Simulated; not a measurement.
# MgZnAg2, r2SCAN: a self-consistent calculation at fixed positions

Program: an electronic-structure code (development build), plane waves with its own PAW datasets. The cell is strained, with displaced atoms. It was generated, and needn't be a real material.

## Input

Lengths are in Å, energies in eV and positions fractional. Keys for the starting density, mixing and convergence are left out.

```yaml
crystal:
  lattice:
    - [0.056992, 3.301843, 3.349895]
    - [3.268613, 0.016449, 3.390439]
    - [3.220386, 3.29416, 0.064676]
  atoms:
    - { symbol: Mg, position: [0.955821, 0.981445, 0.035302] }
    - { symbol: Zn, position: [0.51024, 0.502175, 0.470663] }
    - { symbol: Ag, position: [0.195381, 0.220393, 0.274812] }
    - { symbol: Ag, position: [0.806865, 0.695557, 0.767691] }
kpoints:
  mp_grid: { grid: [5, 5, 5], shift: [0.5, 0.5, 0.5] }
magnetization:
  spin_polarized: false
scf:
  occupations: { method: cold, width: 0.1097 }
  lower_state_search: "off"
hamiltonian:
  pseudopotentials: { kind: paw }
  xc: r2scan
basis:
  ecutwfc: 500
```

## Result

- Free energy: -20460.2147 eV per cell, -5115.0537 eV per atom (its zero depends on the PAW datasets)
- Energy extrapolated to zero smearing: -20460.2156 eV per cell
- Valence electrons: 60
- k-points at the start of the run: 63
- Spin: not polarised

Electrons near each atom are the smooth valence density's integral over a sphere (radii in Å: Mg 1.40, Zn 1.40, Ag 1.40). The spheres may overlap, only waves up to 11 Å⁻¹ are summed, and the values aren't ionic charges.

| Atom | Electrons |
|---|---|
| Mg 1 | 8.98 |
| Zn 2 | 11.21 |
| Ag 3 | 18.15 |
| Ag 4 | 18.17 |

Long-wave Fourier components of the smooth valence density, as its integral over the cell times exp(-iG·r), in electrons:

| h k l | d, Å | Re | Im |
|---|---|---|---|
| 1 1 1 | 3.840 | -8.96 | -0.56 |
| 0 1 0 | 3.815 | -3.92 | 0.44 |
| 1 0 0 | 3.752 | 8.03 | 2.67 |
| 0 0 1 | 3.741 | -2.33 | -3.35 |
| 1 1 0 | 3.337 | -9.55 | -4.50 |
| 1 0 1 | 3.290 | -9.06 | 5.06 |
| 0 1 1 | 3.215 | -10.3 | -2.72 |
| 1 2 1 | 2.353 | 31.7 | 10.0 |
| 2 1 1 | 2.351 | 29.4 | 4.97 |
| 0 1 -1 | 2.334 | 31.4 | 8.43 |
| 1 1 2 | 2.302 | 32.3 | 1.54 |
| 1 -1 0 | 2.296 | 30.5 | -4.17 |
| 1 0 -1 | 2.279 | 30.3 | 3.54 |
| 2 2 1 | 2.025 | 6.29 | 6.08 |

This state isn't known to be the ground state.
